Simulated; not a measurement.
# Pd4In2Gd2, PBE: a self-consistent calculation at fixed positions

Program: an electronic-structure code (development build), plane waves with its own PAW datasets. The cell is disordered. It was generated, and needn't be a real material.

## Input

Lengths are in Å, energies in eV and positions fractional. Keys for the starting density, mixing and convergence are left out.

```yaml
crystal:
  lattice:
    - [5.826534, -0.655371, 1.126811]
    - [-0.264648, 5.113392, 0.55166]
    - [1.248111, -0.434147, 5.846252]
  atoms:
    - { symbol: Pd, position: [0.80986, 0.429106, 0.603675] }
    - { symbol: Pd, position: [0.519964, 0.050067, 0.539458] }
    - { symbol: Pd, position: [0.652387, 0.721961, 0.175649] }
    - { symbol: Pd, position: [0.524896, 0.105604, 0.970591] }
    - { symbol: In, position: [0.202771, 0.704045, 0.214331] }
    - { symbol: In, position: [0.255225, 0.493661, 0.634167] }
    - { symbol: Gd, position: [0.99444, 0.952691, 0.666829] }
    - { symbol: Gd, position: [0.010062, 0.17962, 0.151799] }
kpoints:
  mp_grid: { grid: [4, 4, 4], shift: [0.5, 0.0, 0.5] }
magnetization:
  spin_polarized: false
scf:
  occupations: { method: fermi_dirac }
  lower_state_search: "off"
hamiltonian:
  pseudopotentials: { kind: paw }
  xc: pbe
basis:
  ecutwfc: 420
```

## Result

- Free energy: -57738.9810 eV per cell, -7217.3726 eV per atom (its zero depends on the PAW datasets)
- Energy extrapolated to zero smearing: -57738.1416 eV per cell
- Valence electrons: 134
- k-points at the start of the run: 32
- Spin: not polarised

Electrons near each atom are the smooth valence density's integral over a sphere (radii in Å: Pd 1.40, In 1.40, Gd 1.40). The spheres may overlap, only waves up to 11 Å⁻¹ are summed, and the values aren't ionic charges.

| Atom | Electrons |
|---|---|
| Pd 1 | 17.42 |
| Pd 2 | 17.33 |
| Pd 3 | 17.27 |
| Pd 4 | 17.37 |
| In 5 | 11.76 |
| In 6 | 11.58 |
| Gd 7 | 16.07 |
| Gd 8 | 16.02 |

Long-wave Fourier components of the smooth valence density, as its integral over the cell times exp(-iG·r), in electrons:

| h k l | d, Å | Re | Im |
|---|---|---|---|
| 0 0 1 | 5.486 | -8.77 | 0.52 |
| 1 0 0 | 5.413 | -1.86 | 10.3 |
| 0 1 0 | 5.082 | 16.7 | -4.90 |
| 1 0 1 | 4.984 | -8.01 | 1.04 |
| 1 -1 0 | 4.043 | -13.6 | 4.16 |
| 0 1 1 | 3.896 | 24.0 | 1.95 |
| 1 -1 1 | 3.692 | 26.9 | 0.14 |
| 0 1 -1 | 3.580 | -5.06 | -1.12 |
| 1 1 0 | 3.439 | -6.28 | -1.09 |
| 1 1 1 | 3.438 | -20.8 | 0.55 |
| 1 0 -1 | 3.254 | -4.41 | -3.11 |
| 1 0 2 | 2.977 | -19.2 | -9.50 |
| 1 -1 -1 | 2.943 | -6.28 | 13.5 |
| 2 0 1 | 2.942 | -10.0 | -10.0 |

This state isn't known to be the ground state.
